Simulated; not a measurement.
# Co3W3As3, PBE: a self-consistent calculation at fixed positions

Program: an electronic-structure code (development build), plane waves with its own PAW datasets. The cell is a known structure type with other elements put in, then strained and with its atoms displaced. It was generated, and needn't be a real material.

## Input

Lengths are in Å, energies in eV and positions fractional. Keys for the starting density, mixing and convergence are left out.

```yaml
crystal:
  lattice:
    - [6.080924, 0.089782, 0.119526]
    - [-2.962709, 5.56695, -0.080034]
    - [0.071574, -0.014016, 3.700837]
  atoms:
    - { symbol: Co, position: [0.265949, 0.982114, 0.988904] }
    - { symbol: Co, position: [0.757763, 0.745148, 0.014841] }
    - { symbol: Co, position: [0.001444, 0.25931, 0.993502] }
    - { symbol: W, position: [0.569009, 0.998104, 0.529438] }
    - { symbol: W, position: [0.421424, 0.422247, 0.470998] }
    - { symbol: W, position: [0.977569, 0.557742, 0.506787] }
    - { symbol: As, position: [0.006204, 0.025822, 0.511156] }
    - { symbol: As, position: [0.338838, 0.667419, 0.035133] }
    - { symbol: As, position: [0.631068, 0.313396, 0.979933] }
kpoints:
  mp_grid: { grid: [4, 3, 5], shift: [0.0, 0.5, 0.5] }
magnetization:
  spin_polarized: false
scf:
  occupations: { method: fermi_dirac }
  lower_state_search: "off"
hamiltonian:
  pseudopotentials: { kind: paw }
  xc: pbe
basis:
  ecutwfc: 420
```

## Result

- Free energy: -61099.3389 eV per cell, -6788.8154 eV per atom (its zero depends on the PAW datasets)
- Energy extrapolated to zero smearing: -61099.1778 eV per cell
- Valence electrons: 138
- k-points at the start of the run: 31
- Spin: not polarised

Electrons near each atom are the smooth valence density's integral over a sphere (radii in Å: Co 1.39, W 1.40, As 1.40). The spheres may overlap, only waves up to 11 Å⁻¹ are summed, and the values aren't ionic charges.

| Atom | Electrons |
|---|---|
| Co 1 | 17.27 |
| Co 2 | 16.93 |
| Co 3 | 17.09 |
| W 4 | 12.51 |
| W 5 | 12.58 |
| W 6 | 12.32 |
| As 7 | 14.56 |
| As 8 | 14.81 |
| As 9 | 14.93 |

Long-wave Fourier components of the smooth valence density, as its integral over the cell times exp(-iG·r), in electrons:

| h k l | d, Å | Re | Im |
|---|---|---|---|
| 0 1 0 | 5.610 | 6.00 | -2.25 |
| 1 0 0 | 5.408 | 2.85 | -1.08 |
| 1 -1 0 | 5.279 | 3.99 | -0.21 |
| 0 0 1 | 3.699 | 25.8 | 0.38 |
| 1 1 0 | 3.227 | 6.21 | -13.3 |
| 1 -2 0 | 3.145 | 3.27 | -11.3 |
| 0 1 -1 | 3.100 | -5.28 | -1.48 |
| 1 0 1 | 3.098 | -6.43 | 0.29 |
| 1 -1 1 | 3.085 | -0.95 | -5.17 |
| 0 1 1 | 3.076 | 2.92 | 7.68 |
| 2 -1 0 | 3.038 | 11.0 | 19.1 |
| 1 0 -1 | 3.010 | -2.39 | -3.03 |
| 1 -1 -1 | 2.977 | -6.63 | 1.03 |
| 0 2 0 | 2.805 | 0.70 | 0.25 |

This state isn't known to be the ground state.
